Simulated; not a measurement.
# Na2Tl4In2K4, a composed functional: a self-consistent calculation at fixed positions

Program: an electronic-structure code (development build), plane waves with its own PAW datasets. The cell is a slab in vacuum. It was generated, and needn't be a real material.

## Input

Lengths are in Å, energies in eV and positions fractional. Keys for the starting density, mixing and convergence are left out.

```yaml
crystal:
  lattice:
    - [6.932259, 0.0, 0.0]
    - [0.078344, 7.09574, 0.0]
    - [0.0, 0.0, 23.43305608]
  atoms:
    - { symbol: Na, position: [0.15399, 0.927595, 0.43225643] }
    - { symbol: Na, position: [0.098475, 0.393538, 0.43088021] }
    - { symbol: Tl, position: [0.871272, 0.636244, 0.50051866] }
    - { symbol: Tl, position: [0.42982, 0.651967, 0.37018081] }
    - { symbol: Tl, position: [0.838553, 0.159642, 0.36273544] }
    - { symbol: Tl, position: [0.438223, 0.137309, 0.49695749] }
    - { symbol: In, position: [0.659407, 0.373012, 0.42747063] }
    - { symbol: In, position: [0.667084, 0.873629, 0.43384931] }
    - { symbol: K, position: [0.903445, 0.68794, 0.63229384] }
    - { symbol: K, position: [0.910763, 0.140255, 0.54274793] }
    - { symbol: K, position: [0.386078, 0.668309, 0.54827817] }
    - { symbol: K, position: [0.420703, 0.163715, 0.63726456] }
kpoints:
  mp_grid: { grid: [3, 3, 1], shift: [0.5, 0.0, 0.0] }
magnetization:
  spin_polarized: false
scf:
  occupations: { method: fermi_dirac, width: 0.0152 }
  lower_state_search: "off"
hamiltonian:
  pseudopotentials: { kind: paw }
  xc: { exchange: slater, correlation: pbe }
efield:
  axis: 3
  dipole_correction: true
  amplitude: 0.109
basis:
  ecutwfc: 420
```

## Result

- Free energy: -63815.6522 eV per cell, -5317.9710 eV per atom (its zero depends on the PAW datasets)
- Energy extrapolated to zero smearing: -63815.6467 eV per cell
- Valence electrons: 132
- k-points at the start of the run: 5
- Spin: not polarised

Electrons near each atom are the smooth valence density's integral over a sphere (radii in Å: Na 1.40, Tl 1.40, In 1.40, K 1.40). The spheres may overlap, only waves up to 11 Å⁻¹ are summed, and the values aren't ionic charges.

| Atom | Electrons |
|---|---|
| Na 1 | 8.34 |
| Na 2 | 8.38 |
| Tl 3 | 11.40 |
| Tl 4 | 11.30 |
| Tl 5 | 11.40 |
| Tl 6 | 11.37 |
| In 7 | 11.67 |
| In 8 | 11.59 |
| K 9 | 7.82 |
| K 10 | 7.84 |
| K 11 | 7.83 |
| K 12 | 7.81 |

Long-wave Fourier components of the smooth valence density, as its integral over the cell times exp(-iG·r), in electrons:

| h k l | d, Å | Re | Im |
|---|---|---|---|
| 0 0 1 | 23.433 | -111 | -19.5 |
| 0 0 2 | 11.716 | 62.0 | 31.2 |
| 0 0 3 | 7.811 | -12.8 | -31.9 |
| 0 1 0 | 7.096 | 2.67 | -0.57 |
| 1 0 0 | 6.932 | -7.19 | 16.6 |
| 0 1 1 | 6.791 | -4.55 | 0.92 |
| 0 1 -1 | 6.791 | 0.15 | -0.98 |
| 1 0 1 | 6.647 | 12.6 | -10.9 |
| 1 0 -1 | 6.647 | -1.48 | -16.6 |
| 0 1 2 | 6.069 | 4.80 | -0.14 |
| 0 1 -2 | 6.069 | -2.13 | 2.39 |
| 1 0 2 | 5.966 | -11.9 | 2.48 |
| 1 0 -2 | 5.966 | 8.48 | 11.5 |
| 0 0 4 | 5.858 | -13.6 | 23.7 |

This state isn't known to be the ground state.
